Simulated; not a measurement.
# FeCl2N2H4, PBE +U: a self-consistent calculation at fixed positions

Program: an electronic-structure code (development build), plane waves with its own PAW datasets. The cell is a known structure type with other elements put in, at an estimated volume. It was generated, and needn't be a real material.

## Input

Lengths are in Å, energies in eV and positions fractional. Keys for the starting density, mixing and convergence are left out.

```yaml
crystal:
  lattice:
    - [3.727647, 4.332282, 0.0]
    - [3.727647, -4.332282, 0.0]
    - [0.524537, 0.0, -3.649091]
  atoms:
    - { symbol: Fe, position: [0.0, 0.0, 0.0] }
    - { symbol: Cl, position: [0.23866, 0.23866, 0.44156] }
    - { symbol: Cl, position: [0.76134, 0.76134, 0.55844] }
    - { symbol: "N", position: [0.24273, 0.75727, 0.0] }
    - { symbol: "N", position: [0.75727, 0.24273, 0.0] }
    - { symbol: H, position: [0.4224, 0.7704, 0.901] }
    - { symbol: H, position: [0.2296, 0.5776, 0.099] }
    - { symbol: H, position: [0.5776, 0.2296, 0.099] }
    - { symbol: H, position: [0.7704, 0.4224, 0.901] }
kpoints:
  mp_grid: { grid: [3, 3, 5], shift: [0.5, 0.5, 0.5] }
magnetization:
  spin_polarized: true
scf:
  occupations: { method: fermi_dirac, width: 0.0878 }
hamiltonian:
  pseudopotentials: { kind: paw }
  xc: pbe
  hubbard:
    projectors: all-electron-ortho-atomic
    sites:
      - { species: Fe, l: d, u_eff: 6.02 }
      - { species: Cl, l: p, u_eff: 0.0 }
    v: [{ species: [Fe, Cl], l: [d, p], v: 1.41, r_cut: 3.027 }]
basis:
  ecutwfc: 420
```

## Result

- Free energy: -7470.1748 eV per cell, -830.0194 eV per atom (its zero depends on the PAW datasets)
- Energy extrapolated to zero smearing: -7470.1743 eV per cell
- Valence electrons: 44
- k-points at the start of the run: 23 (the crystal's symmetry wasn't imposed)
- Spin: collinear
- Total spin moment of the cell: about 6.0 μB

Electrons near each atom are the smooth valence density's integral over a sphere (radii in Å: Fe 1.40, Cl 1.28, N 1.02, H 0.66). The spheres may overlap, only waves up to 11 Å⁻¹ are summed, and the values aren't ionic charges. The spin moments are the program's own, from other spheres that don't overlap.

| Atom | Electrons | Spin moment, μB |
|---|---|---|
| Fe 1 | 15.10 | 3.53 |
| Cl 2 | 6.24 | 0.10 |
| Cl 3 | 6.24 | 0.10 |
| N 4 | 5.02 | 0.25 |
| N 5 | 5.02 | 0.25 |
| H 6 | 0.91 | 0.00 |
| H 7 | 0.91 | 0.00 |
| H 8 | 0.91 | 0.00 |
| H 9 | 0.91 | 0.00 |

Long-wave Fourier components of the smooth valence density, as its integral over the cell times exp(-iG·r), in electrons:

| h k l | d, Å | Re | Im |
|---|---|---|---|
| 0 1 0 | 5.618 | 14.2 | 0.00 |
| 1 0 0 | 5.618 | 14.2 | 0.00 |
| 1 -1 0 | 4.332 | 13.3 | 0.00 |
| 1 1 0 | 3.690 | 12.2 | 0.00 |
| 0 0 1 | 3.649 | 13.8 | 0.00 |
| 0 1 1 | 3.224 | 7.61 | 0.00 |
| 1 0 1 | 3.224 | 7.61 | 0.00 |
| 0 1 -1 | 2.919 | 13.1 | 0.00 |
| 1 0 -1 | 2.919 | 13.1 | 0.00 |
| 0 2 0 | 2.809 | -2.19 | 0.00 |
| 2 0 0 | 2.809 | -2.19 | 0.00 |
| 1 1 1 | 2.801 | 24.6 | 0.00 |
| 1 -1 1 | 2.791 | -2.47 | 0.00 |
| 1 -1 -1 | 2.791 | -2.47 | 0.00 |

This state isn't known to be the ground state.
